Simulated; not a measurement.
# Co2O6Ca2, PBE: a self-consistent calculation at fixed positions

Program: an electronic-structure code (development build), plane waves with its own PAW datasets. The cell is a known structure type with other elements put in, at an estimated volume. It was generated, and needn't be a real material.

## Input

Lengths are in Å, energies in eV and positions fractional. Keys for the starting density, mixing and convergence are left out.

```yaml
crystal:
  lattice:
    - [0.0, 3.77825246, 3.77825246]
    - [3.77825246, 0.0, 3.77825246]
    - [3.77825246, 3.77825246, 0.0]
  atoms:
    - { symbol: Co, position: [0.0, 0.0, 0.0], spin: 5.0 }
    - { symbol: Co, position: [0.5, 0.5, 0.5], spin: -5.0 }
    - { symbol: O, position: [0.75, 0.25, 0.25] }
    - { symbol: O, position: [0.25, 0.75, 0.75] }
    - { symbol: O, position: [0.25, 0.75, 0.25] }
    - { symbol: O, position: [0.75, 0.25, 0.75] }
    - { symbol: O, position: [0.25, 0.25, 0.75] }
    - { symbol: O, position: [0.75, 0.75, 0.25] }
    - { symbol: Ca, position: [0.25, 0.25, 0.25] }
    - { symbol: Ca, position: [0.75, 0.75, 0.75] }
kpoints:
  mp_grid: { grid: [4, 4, 4], shift: [0.0, 0.0, 0.0] }
magnetization:
  spin_polarized: true
scf:
  occupations: { method: fermi_dirac }
hamiltonian:
  pseudopotentials: { kind: paw }
  xc: pbe
basis:
  ecutwfc: 420
```

## Result

- Free energy: -17292.6209 eV per cell, -1729.2621 eV per atom (its zero depends on the PAW datasets)
- Energy extrapolated to zero smearing: -17292.5150 eV per cell
- Valence electrons: 90
- k-points at the start of the run: 8
- Spin: collinear
- Total spin moment of the cell: about -5.2 μB

Electrons near each atom are the smooth valence density's integral over a sphere (radii in Å: Co 1.39, O 0.95, Ca 1.40). The spheres may overlap, only waves up to 11 Å⁻¹ are summed, and the values aren't ionic charges. The spin moments are the program's own, from other spheres that don't overlap.

| Atom | Electrons | Spin moment, μB |
|---|---|---|
| Co 1 | 17.91 | -1.84 |
| Co 2 | 17.91 | -1.84 |
| O 3 | 5.65 | -0.18 |
| O 4 | 5.65 | -0.18 |
| O 5 | 5.65 | -0.18 |
| O 6 | 5.65 | -0.18 |
| O 7 | 5.65 | -0.18 |
| O 8 | 5.65 | -0.18 |
| Ca 9 | 8.38 | -0.01 |
| Ca 10 | 8.38 | -0.01 |

Long-wave Fourier components of the smooth valence density, as the integral over the cell of the density times exp(-iG·r), in electrons:

| h k l | d, Å | Re | Im |
|---|---|---|---|
| 0 1 1 | 3.778 | 24.0 | 0.00 |
| 1 0 1 | 3.778 | 24.0 | 0.00 |
| 1 1 0 | 3.778 | 24.0 | 0.00 |
| 1 1 2 | 2.672 | 25.0 | 0.00 |
| 1 2 1 | 2.672 | 25.0 | 0.00 |
| 1 -1 0 | 2.672 | 25.0 | 0.00 |
| 2 1 1 | 2.672 | 25.0 | 0.00 |
| 0 1 -1 | 2.672 | 25.0 | 0.00 |
| 1 0 -1 | 2.672 | 25.0 | 0.00 |
| 0 2 0 | 2.181 | -7.93 | 0.00 |
| 2 0 0 | 2.181 | -7.93 | 0.00 |
| 2 2 2 | 2.181 | -7.93 | 0.00 |
| 0 0 2 | 2.181 | -7.93 | 0.00 |
| 0 2 2 | 1.889 | 41.1 | 0.00 |

This state isn't known to be the ground state.
